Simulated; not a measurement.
# V3Bi3Na3, r2SCAN: a self-consistent calculation at fixed positions

Program: an electronic-structure code (development build), plane waves with its own PAW datasets. The cell is a known structure type with other elements put in, at an estimated volume. It was generated, and needn't be a real material.

## Input

Lengths are in Å, energies in eV and positions fractional. Keys for the starting density, mixing and convergence are left out.

```yaml
crystal:
  lattice:
    - [3.835271, 6.642881, 0.0]
    - [-3.835271, 6.642881, 0.0]
    - [0.0, 0.0, 4.54554]
  atoms:
    - { symbol: V, position: [0.4195, 0.5805, 0.0] }
    - { symbol: V, position: [0.5805, 0.0, 0.0] }
    - { symbol: V, position: [0.0, 0.4195, 0.0] }
    - { symbol: Bi, position: [0.0, 0.0, 0.0] }
    - { symbol: Na, position: [0.241, 0.0, 0.5] }
    - { symbol: Na, position: [0.0, 0.759, 0.5] }
    - { symbol: Na, position: [0.759, 0.241, 0.5] }
    - { symbol: Bi, position: [0.6667, 0.6666, 0.5] }
    - { symbol: Bi, position: [0.3333, 0.3334, 0.5] }
kpoints:
  mp_grid: { grid: [3, 3, 4], shift: [0.0, 0.0, 0.5] }
magnetization:
  spin_polarized: false
scf:
  occupations: { method: fermi_dirac }
  lower_state_search: "off"
hamiltonian:
  pseudopotentials: { kind: paw }
  xc: r2scan
basis:
  ecutwfc: 500
```

## Result

- Free energy: -50442.9878 eV per cell, -5604.7764 eV per atom (its zero depends on the PAW datasets)
- Energy extrapolated to zero smearing: -50442.6695 eV per cell
- Valence electrons: 111
- k-points at the start of the run: 8
- Spin: not polarised

Electrons near each atom are the smooth valence density's integral over a sphere (radii in Å: V 1.40, Bi 1.40, Na 1.40). The spheres may overlap, only waves up to 11 Å⁻¹ are summed, and the values aren't ionic charges.

| Atom | Electrons |
|---|---|
| V 1 | 11.52 |
| V 2 | 11.52 |
| V 3 | 11.52 |
| Bi 4 | 13.00 |
| Na 5 | 8.42 |
| Na 6 | 8.42 |
| Na 7 | 8.42 |
| Bi 8 | 12.90 |
| Bi 9 | 12.90 |

Long-wave Fourier components of the smooth valence density, as its integral over the cell times exp(-iG·r), in electrons:

| h k l | d, Å | Re | Im |
|---|---|---|---|
| 0 1 0 | 6.643 | 0.53 | 0.00 |
| 1 1 0 | 6.643 | 0.54 | 0.00 |
| 1 0 0 | 6.643 | 0.54 | 0.00 |
| 0 0 1 | 4.545 | -2.82 | 0.00 |
| 1 2 0 | 3.835 | 11.7 | 3.76 |
| 1 -1 0 | 3.835 | 11.7 | 3.76 |
| 2 1 0 | 3.835 | 11.7 | -3.76 |
| 0 1 1 | 3.751 | 4.42 | 0.00 |
| 0 1 -1 | 3.751 | 4.42 | 0.00 |
| 1 1 1 | 3.751 | 4.41 | 0.00 |
| 1 1 -1 | 3.751 | 4.41 | 0.00 |
| 1 0 1 | 3.751 | 4.41 | 0.00 |
| 1 0 -1 | 3.751 | 4.41 | 0.00 |
| 0 2 0 | 3.321 | 11.3 | 0.00 |

This state isn't known to be the ground state.
